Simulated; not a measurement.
# SeO4Zn, PBE: a self-consistent calculation at fixed positions

Program: an electronic-structure code (development build), plane waves with its own PAW datasets. The cell is a known structure type with other elements put in, then strained and with its atoms displaced. It was generated, and needn't be a real material.

## Input

Lengths are in Å, energies in eV and positions fractional. Keys for the starting density, mixing and convergence are left out.

```yaml
crystal:
  lattice:
    - [0.087117, 3.539727, 3.781491]
    - [3.856349, 0.020205, 3.848403]
    - [3.800885, 3.551175, 0.075669]
  atoms:
    - { symbol: Se, position: [0.993863, 0.005247, 0.001455] }
    - { symbol: O, position: [0.82355, 0.898771, 0.901376] }
    - { symbol: O, position: [0.889951, 0.879997, 0.364057] }
    - { symbol: O, position: [0.34421, 0.850521, 0.908944] }
    - { symbol: O, position: [0.859686, 0.354525, 0.89472] }
    - { symbol: Zn, position: [0.778284, 0.738638, 0.750662] }
kpoints:
  mp_grid: { grid: [4, 4, 4], shift: [0.0, 0.5, 0.0] }
magnetization:
  spin_polarized: false
scf:
  occupations: { method: fermi_dirac }
  lower_state_search: "off"
hamiltonian:
  pseudopotentials: { kind: paw }
  xc: pbe
basis:
  ecutwfc: 420
```

## Result

- Free energy: -11048.2051 eV per cell, -1841.3675 eV per atom (its zero depends on the PAW datasets)
- Energy extrapolated to zero smearing: -11048.2051 eV per cell
- Valence electrons: 52
- k-points at the start of the run: 32
- Spin: not polarised

Electrons near each atom are the smooth valence density's integral over a sphere (radii in Å: Se 1.40, O 0.95, Zn 1.40). The spheres may overlap, only waves up to 11 Å⁻¹ are summed, and the values aren't ionic charges.

| Atom | Electrons |
|---|---|
| Se 1 | 20.33 |
| O 2 | 6.05 |
| O 3 | 6.20 |
| O 4 | 6.16 |
| O 5 | 6.18 |
| Zn 6 | 14.47 |

Long-wave Fourier components of the smooth valence density, as its integral over the cell times exp(-iG·r), in electrons:

| h k l | d, Å | Re | Im |
|---|---|---|---|
| 1 1 1 | 4.332 | 19.5 | -16.5 |
| 0 1 0 | 4.299 | 19.8 | 16.2 |
| 0 0 1 | 4.222 | 21.9 | 14.7 |
| 1 0 0 | 4.204 | 20.9 | 17.8 |
| 0 1 1 | 3.783 | 4.70 | -1.39 |
| 1 1 0 | 3.775 | 5.27 | 1.43 |
| 1 0 1 | 3.535 | 1.73 | 1.88 |
| 1 2 1 | 2.724 | 17.7 | -0.22 |
| 1 0 -1 | 2.623 | 17.0 | 0.93 |
| 1 1 2 | 2.594 | 17.2 | -0.81 |
| 2 1 1 | 2.583 | 17.2 | -4.39 |
| 0 1 -1 | 2.578 | 17.0 | 1.24 |
| 1 -1 0 | 2.572 | 16.4 | 0.30 |
| 1 2 2 | 2.296 | 3.28 | 2.41 |

This state isn't known to be the ground state.
